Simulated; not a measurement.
# In2Cr2O7F, r2SCAN: a self-consistent calculation at fixed positions

Program: an electronic-structure code (development build), plane waves with its own PAW datasets. The cell is a crystal's, with a point defect. It was generated, and needn't be a real material.

## Input

Lengths are in Å, energies in eV and positions fractional. Keys for the starting density, mixing and convergence are left out.

```yaml
crystal:
  lattice:
    - [4.963086, -0.008933, -0.001372]
    - [-0.010022, 5.563203, 0.009461]
    - [-0.093295, 0.008091, 4.660222]
  atoms:
    - { symbol: In, position: [0.2417, 0.312798, 0.50849] }
    - { symbol: In, position: [0.745272, 0.684281, 0.497107] }
    - { symbol: Cr, position: [0.249547, 0.821944, 0.999535] }
    - { symbol: Cr, position: [0.741588, 0.179436, 0.994364] }
    - { symbol: O, position: [0.904768, 0.369513, 0.258194] }
    - { symbol: O, position: [0.603989, 0.380579, 0.733524] }
    - { symbol: F, position: [0.105175, 0.611384, 0.74593] }
    - { symbol: O, position: [0.403574, 0.613622, 0.263657] }
    - { symbol: O, position: [0.443008, 0.102057, 0.213673] }
    - { symbol: O, position: [0.065721, 0.096206, 0.785357] }
    - { symbol: O, position: [0.561535, 0.904293, 0.777468] }
    - { symbol: O, position: [0.935914, 0.897751, 0.222986] }
kpoints:
  mp_grid: { grid: [4, 3, 4], shift: [0.0, 0.5, 0.5] }
magnetization:
  spin_polarized: false
scf:
  occupations: { method: fermi_dirac, width: 0.027 }
  lower_state_search: "off"
hamiltonian:
  pseudopotentials: { kind: paw }
  xc: r2scan
basis:
  ecutwfc: 500
```

## Result

- Free energy: -22778.1355 eV per cell, -1898.1780 eV per atom (its zero depends on the PAW datasets)
- Energy extrapolated to zero smearing: -22778.1205 eV per cell
- Valence electrons: 103
- k-points at the start of the run: 24
- Spin: not polarised

Electrons near each atom are the smooth valence density's integral over a sphere (radii in Å: In 1.40, Cr 1.40, O 0.95, F 0.96). The spheres may overlap, only waves up to 11 Å⁻¹ are summed, and the values aren't ionic charges.

| Atom | Electrons |
|---|---|
| In 1 | 11.92 |
| In 2 | 11.90 |
| Cr 3 | 14.46 |
| Cr 4 | 14.71 |
| O 5 | 5.75 |
| O 6 | 5.77 |
| F 7 | 6.85 |
| O 8 | 5.75 |
| O 9 | 5.71 |
| O 10 | 5.74 |
| O 11 | 5.73 |
| O 12 | 5.72 |

Long-wave Fourier components of the smooth valence density, as its integral over the cell times exp(-iG·r), in electrons:

| h k l | d, Å | Re | Im |
|---|---|---|---|
| 0 1 0 | 5.563 | 3.13 | -0.17 |
| 1 0 0 | 4.962 | 0.21 | -0.54 |
| 0 0 1 | 4.660 | 5.75 | 1.61 |
| 1 -1 0 | 3.710 | -7.20 | 0.43 |
| 1 1 0 | 3.697 | 5.64 | 0.77 |
| 0 1 1 | 3.578 | 19.6 | -0.76 |
| 0 1 -1 | 3.566 | 19.4 | 0.57 |
| 1 0 -1 | 3.432 | -1.49 | -0.99 |
| 1 0 1 | 3.363 | 0.83 | 0.26 |
| 1 -1 -1 | 2.927 | -29.3 | 0.41 |
| 1 1 -1 | 2.914 | 29.1 | 1.51 |
| 1 1 1 | 2.878 | 26.3 | 0.57 |
| 1 -1 1 | 2.878 | -28.2 | -2.68 |
| 0 2 0 | 2.782 | -13.7 | -0.88 |

This state isn't known to be the ground state.
